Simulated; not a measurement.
# Ca2Ni2Ge2H2, r2SCAN: a self-consistent calculation at fixed positions

Program: an electronic-structure code (development build), plane waves with its own PAW datasets. The cell is a slab in vacuum. It was generated, and needn't be a real material.

## Input

Lengths are in Å, energies in eV and positions fractional. Keys for the starting density, mixing and convergence are left out.

```yaml
crystal:
  lattice:
    - [8.01178, 0.0, 0.0]
    - [0.113432, 4.021696, 0.0]
    - [0.0, 0.0, 19.45380988]
  atoms:
    - { symbol: Ca, position: [0.164975, 0.300928, 0.44893946] }
    - { symbol: Ca, position: [0.827768, 0.79658, 0.55590793] }
    - { symbol: Ni, position: [0.504971, 0.754987, 0.43693241] }
    - { symbol: Ni, position: [0.497272, 0.242871, 0.56306759] }
    - { symbol: Ge, position: [0.676976, 0.254625, 0.44427084] }
    - { symbol: Ge, position: [0.335868, 0.704729, 0.53400001] }
    - { symbol: H, position: [0.999092, 0.780491, 0.44914306] }
    - { symbol: H, position: [0.974092, 0.213285, 0.55348765] }
kpoints:
  mp_grid: { grid: [3, 5, 1], shift: [0.0, 0.5, 0.0] }
magnetization:
  spin_polarized: false
scf:
  occupations: { method: fermi_dirac }
  lower_state_search: "off"
hamiltonian:
  pseudopotentials: { kind: paw }
  xc: r2scan
efield:
  axis: 3
  dipole_correction: true
basis:
  ecutwfc: 500
```

## Result

- Free energy: -23969.5217 eV per cell, -2996.1902 eV per atom (its zero depends on the PAW datasets)
- Energy extrapolated to zero smearing: -23969.4394 eV per cell
- Valence electrons: 86
- k-points at the start of the run: 8
- Spin: not polarised

Electrons near each atom are the smooth valence density's integral over a sphere (radii in Å: Ca 1.40, Ni 1.38, Ge 1.40, H 0.66). The spheres may overlap, only waves up to 11 Å⁻¹ are summed, and the values aren't ionic charges.

| Atom | Electrons |
|---|---|
| Ca 1 | 8.35 |
| Ca 2 | 8.35 |
| Ni 3 | 17.47 |
| Ni 4 | 17.35 |
| Ge 5 | 12.74 |
| Ge 6 | 12.98 |
| H 7 | 0.62 |
| H 8 | 0.64 |

Long-wave Fourier components of the smooth valence density, as the integral over the cell of the density times exp(-iG·r), in electrons:

| h k l | d, Å | Re | Im |
|---|---|---|---|
| 0 0 1 | 19.454 | -79.9 | -1.53 |
| 0 0 2 | 9.727 | 63.1 | 2.61 |
| 1 0 0 | 8.009 | -36.5 | 1.08 |
| 1 0 1 | 7.406 | 35.5 | 0.07 |
| 1 0 -1 | 7.406 | 31.8 | -1.09 |
| 0 0 3 | 6.485 | -39.4 | -2.96 |
| 1 0 2 | 6.183 | -29.2 | -1.97 |
| 1 0 -2 | 6.183 | -22.2 | -0.12 |
| 1 0 3 | 5.040 | 19.3 | 4.02 |
| 1 0 -3 | 5.040 | 9.53 | 2.29 |
| 0 0 4 | 4.864 | 13.6 | 2.48 |
| 1 0 4 | 4.157 | -8.04 | -5.65 |
| 1 0 -4 | 4.157 | 3.74 | -4.92 |
| 0 1 0 | 4.022 | -2.13 | -0.33 |

This state isn't known to be the ground state. Spin polarisation was switched off, and a magnetic state may lie much lower.
